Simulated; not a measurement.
# IrK2Cl6, r2SCAN +U: a self-consistent calculation at fixed positions

Program: an electronic-structure code (development build), plane waves with its own PAW datasets. The cell is a known structure type with other elements put in, at an estimated volume. It was generated, and needn't be a real material.

## Input

Lengths are in Å, energies in eV and positions fractional. Keys for the starting density, mixing and convergence are left out.

```yaml
crystal:
  lattice:
    - [0.0, 4.93722634, 4.93722634]
    - [4.93722634, 0.0, 4.93722634]
    - [4.93722634, 4.93722634, 0.0]
  atoms:
    - { symbol: Ir, position: [0.0, 0.0, 0.0], spin: 5.0 }
    - { symbol: K, position: [0.25, 0.25, 0.25] }
    - { symbol: K, position: [0.75, 0.75, 0.75] }
    - { symbol: Cl, position: [0.767131126, 0.232868874, 0.232868874] }
    - { symbol: Cl, position: [0.232868874, 0.767131126, 0.767131126] }
    - { symbol: Cl, position: [0.232868874, 0.767131126, 0.232868874] }
    - { symbol: Cl, position: [0.767131126, 0.232868874, 0.767131126] }
    - { symbol: Cl, position: [0.232868874, 0.232868874, 0.767131126] }
    - { symbol: Cl, position: [0.767131126, 0.767131126, 0.232868874] }
kpoints:
  mp_grid: { grid: [3, 3, 3], shift: [0.0, 0.0, 0.0] }
magnetization:
  spin_polarized: true
scf:
  occupations: { method: fermi_dirac }
hamiltonian:
  pseudopotentials: { kind: paw }
  xc: r2scan
  hubbard:
    projectors: all-electron-ortho-atomic
    sites: [{ species: Ir, l: d, u_eff: 3.07 }]
basis:
  ecutwfc: 500
```

## Result

- Free energy: -21545.5626 eV per cell, -2393.9514 eV per atom (its zero depends on the PAW datasets)
- Energy extrapolated to zero smearing: -21545.5616 eV per cell
- Valence electrons: 77
- k-points at the start of the run: 14 (the crystal's symmetry wasn't imposed)
- Spin: collinear
- Total spin moment of the cell: about 1.0 μB

Electrons near each atom are the smooth valence density's integral over a sphere (radii in Å: Ir 1.40, K 1.40, Cl 1.28). The spheres may overlap, only waves up to 11 Å⁻¹ are summed, and the values aren't ionic charges. The spin moments are the program's own, from other spheres that don't overlap.

| Atom | Electrons | Spin moment, μB |
|---|---|---|
| Ir 1 | 16.18 | 0.62 |
| K 2 | 7.78 | 0.00 |
| K 3 | 7.78 | 0.00 |
| Cl 4 | 6.28 | 0.03 |
| Cl 5 | 6.28 | 0.03 |
| Cl 6 | 6.28 | 0.03 |
| Cl 7 | 6.28 | 0.03 |
| Cl 8 | 6.28 | 0.03 |
| Cl 9 | 6.28 | 0.03 |

Eigenvalues of the Hubbard occupation matrices (spin up; spin down):

- Ir 1 5d: 0.54 0.54 0.99 0.99 0.99; 0.31 0.51 0.51 0.99 0.99

Long-wave Fourier components of the smooth valence density, as its integral over the cell times exp(-iG·r), in electrons:

| h k l | d, Å | Re | Im |
|---|---|---|---|
| 0 0 1 | 5.701 | 18.0 | 0.00 |
| 0 1 0 | 5.701 | 18.0 | 0.00 |
| 1 0 0 | 5.701 | 18.0 | 0.00 |
| 1 1 1 | 5.701 | 18.0 | 0.00 |
| 0 1 1 | 4.937 | 10.9 | 0.00 |
| 1 0 1 | 4.937 | 10.9 | 0.00 |
| 1 1 0 | 4.937 | 10.9 | 0.00 |
| 0 1 -1 | 3.491 | 14.4 | 0.00 |
| 1 0 -1 | 3.491 | 14.4 | 0.00 |
| 1 1 2 | 3.491 | 14.4 | 0.00 |
| 1 2 1 | 3.491 | 14.2 | 0.00 |
| 1 -1 0 | 3.491 | 14.2 | 0.00 |
| 2 1 1 | 3.491 | 14.2 | 0.00 |
| 0 1 2 | 2.977 | 9.07 | 0.00 |

This state isn't known to be the ground state.
